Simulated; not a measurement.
# Fe2Ti2O6, a composed functional: a self-consistent calculation at fixed positions

Program: an electronic-structure code (development build), plane waves with its own PAW datasets. The cell matches entry 9000911 of the Crystallography Open Database, at 0.964 times its volume per atom.

## Input

Lengths are in Å, energies in eV and positions fractional. Keys for the starting density, mixing and convergence are left out.

```yaml
crystal:
  lattice:
    - [2.51310517, 1.45094304, 4.63989864]
    - [-2.51310517, 1.45094304, 4.63989864]
    - [0.0, -2.90188608, 4.63989864]
  atoms:
    - { symbol: Fe, position: [0.35542, 0.35542, 0.35542] }
    - { symbol: Fe, position: [0.64458, 0.64458, 0.64458] }
    - { symbol: Ti, position: [0.14645, 0.14645, 0.14645] }
    - { symbol: Ti, position: [0.85355, 0.85355, 0.85355] }
    - { symbol: O, position: [0.5623, 0.95085, 0.2214] }
    - { symbol: O, position: [0.2214, 0.5623, 0.95085] }
    - { symbol: O, position: [0.95085, 0.2214, 0.5623] }
    - { symbol: O, position: [0.4377, 0.04915, 0.7786] }
    - { symbol: O, position: [0.7786, 0.4377, 0.04915] }
    - { symbol: O, position: [0.04915, 0.7786, 0.4377] }
kpoints:
  mp_grid: { grid: [4, 4, 4], shift: [0.5, 0.5, 0.5] }
magnetization:
  spin_polarized: false
scf:
  occupations: { method: fermi_dirac, width: 0.0326 }
  lower_state_search: "off"
hamiltonian:
  pseudopotentials: { kind: paw }
  xc: { exchange: r2scan, correlation: pbe }
total_charge: 2
basis:
  ecutwfc: 500
```

## Result

- Free energy: -17419.5297 eV per cell, -1741.9530 eV per atom (its zero depends on the PAW datasets)
- Energy extrapolated to zero smearing: -17419.4947 eV per cell
- Valence electrons: 90
- k-points at the start of the run: 12
- Spin: not polarised

Electrons near each atom are the smooth valence density's integral over a sphere (radii in Å: Fe 1.40, Ti 1.40, O 0.95). The spheres may overlap, only waves up to 11 Å⁻¹ are summed, and the values aren't ionic charges.

| Atom | Electrons |
|---|---|
| Fe 1 | 15.29 |
| Fe 2 | 15.29 |
| Ti 3 | 11.97 |
| Ti 4 | 11.97 |
| O 5 | 5.71 |
| O 6 | 5.71 |
| O 7 | 5.71 |
| O 8 | 5.71 |
| O 9 | 5.71 |
| O 10 | 5.71 |

Long-wave Fourier components of the smooth valence density, as its integral over the cell times exp(-iG·r), in electrons:

| h k l | d, Å | Re | Im |
|---|---|---|---|
| 1 1 1 | 4.640 | 4.36 | 0.00 |
| 0 1 0 | 4.154 | -3.20 | 0.00 |
| 0 0 1 | 4.154 | -3.20 | 0.00 |
| 1 0 0 | 4.154 | -3.20 | 0.00 |
| 0 1 1 | 3.691 | -13.5 | 0.00 |
| 1 0 1 | 3.691 | -13.5 | 0.00 |
| 1 1 0 | 3.691 | -13.5 | 0.00 |
| 1 2 1 | 2.718 | -27.5 | 0.00 |
| 1 1 2 | 2.718 | -27.5 | 0.00 |
| 2 1 1 | 2.718 | -27.5 | 0.00 |
| 0 1 -1 | 2.513 | 21.1 | 0.00 |
| 1 -1 0 | 2.513 | 21.1 | 0.00 |
| 1 0 -1 | 2.513 | 21.1 | 0.00 |
| 1 2 2 | 2.345 | 0.91 | 0.00 |

This state isn't known to be the ground state.
